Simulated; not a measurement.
# La2Br4, PBE: a self-consistent calculation at fixed positions

Program: an electronic-structure code (development build), plane waves with its own PAW datasets. The cell is a known structure type with other elements put in, at an estimated volume. It was generated, and needn't be a real material.

## Input

Lengths are in Å, energies in eV and positions fractional. Keys for the starting density, mixing and convergence are left out.

```yaml
crystal:
  lattice:
    - [0.0, 4.421786, 4.421786]
    - [4.421786, 0.0, 4.421786]
    - [4.421786, 4.421786, 0.0]
  atoms:
    - { symbol: La, position: [0.0, 0.0, 0.0] }
    - { symbol: La, position: [0.25, 0.25, 0.25] }
    - { symbol: Br, position: [0.625, 0.625, 0.625] }
    - { symbol: Br, position: [0.125, 0.625, 0.625] }
    - { symbol: Br, position: [0.625, 0.625, 0.125] }
    - { symbol: Br, position: [0.625, 0.125, 0.625] }
kpoints:
  mp_grid: { grid: [4, 4, 4], shift: [0.0, 0.0, 0.0] }
magnetization:
  spin_polarized: false
scf:
  occupations: { method: fermi_dirac }
  lower_state_search: "off"
hamiltonian:
  pseudopotentials: { kind: paw }
  xc: pbe
basis:
  ecutwfc: 420
```

## Result

- Free energy: -23635.9446 eV per cell, -3939.3241 eV per atom (its zero depends on the PAW datasets)
- Energy extrapolated to zero smearing: -23635.7905 eV per cell
- Valence electrons: 50
- k-points at the start of the run: 8
- Spin: not polarised

Electrons near each atom are the smooth valence density's integral over a sphere (radii in Å: La 1.40, Br 1.40). The spheres may overlap, only waves up to 11 Å⁻¹ are summed, and the values aren't ionic charges.

| Atom | Electrons |
|---|---|
| La 1 | 8.12 |
| La 2 | 8.12 |
| Br 3 | 6.08 |
| Br 4 | 6.08 |
| Br 5 | 6.08 |
| Br 6 | 6.08 |

Long-wave Fourier components of the smooth valence density, as its integral over the cell times exp(-iG·r), in electrons:

| h k l | d, Å | Re | Im |
|---|---|---|---|
| 0 0 1 | 5.106 | -0.21 | 0.21 |
| 0 1 0 | 5.106 | -0.21 | 0.21 |
| 1 0 0 | 5.106 | -0.21 | 0.21 |
| 1 1 1 | 5.106 | -0.21 | -0.21 |
| 0 1 -1 | 3.127 | 8.57 | 0.00 |
| 1 0 -1 | 3.127 | 8.57 | 0.00 |
| 1 1 2 | 3.127 | 8.57 | 0.00 |
| 1 2 1 | 3.127 | 8.57 | 0.00 |
| 1 -1 0 | 3.127 | 8.57 | 0.00 |
| 2 1 1 | 3.127 | 8.57 | 0.00 |
| 0 1 2 | 2.666 | 6.36 | 6.36 |
| 0 2 1 | 2.666 | 6.36 | 6.36 |
| 1 0 2 | 2.666 | 6.36 | 6.36 |
| 1 1 -1 | 2.666 | 6.36 | -6.36 |

This state isn't known to be the ground state.
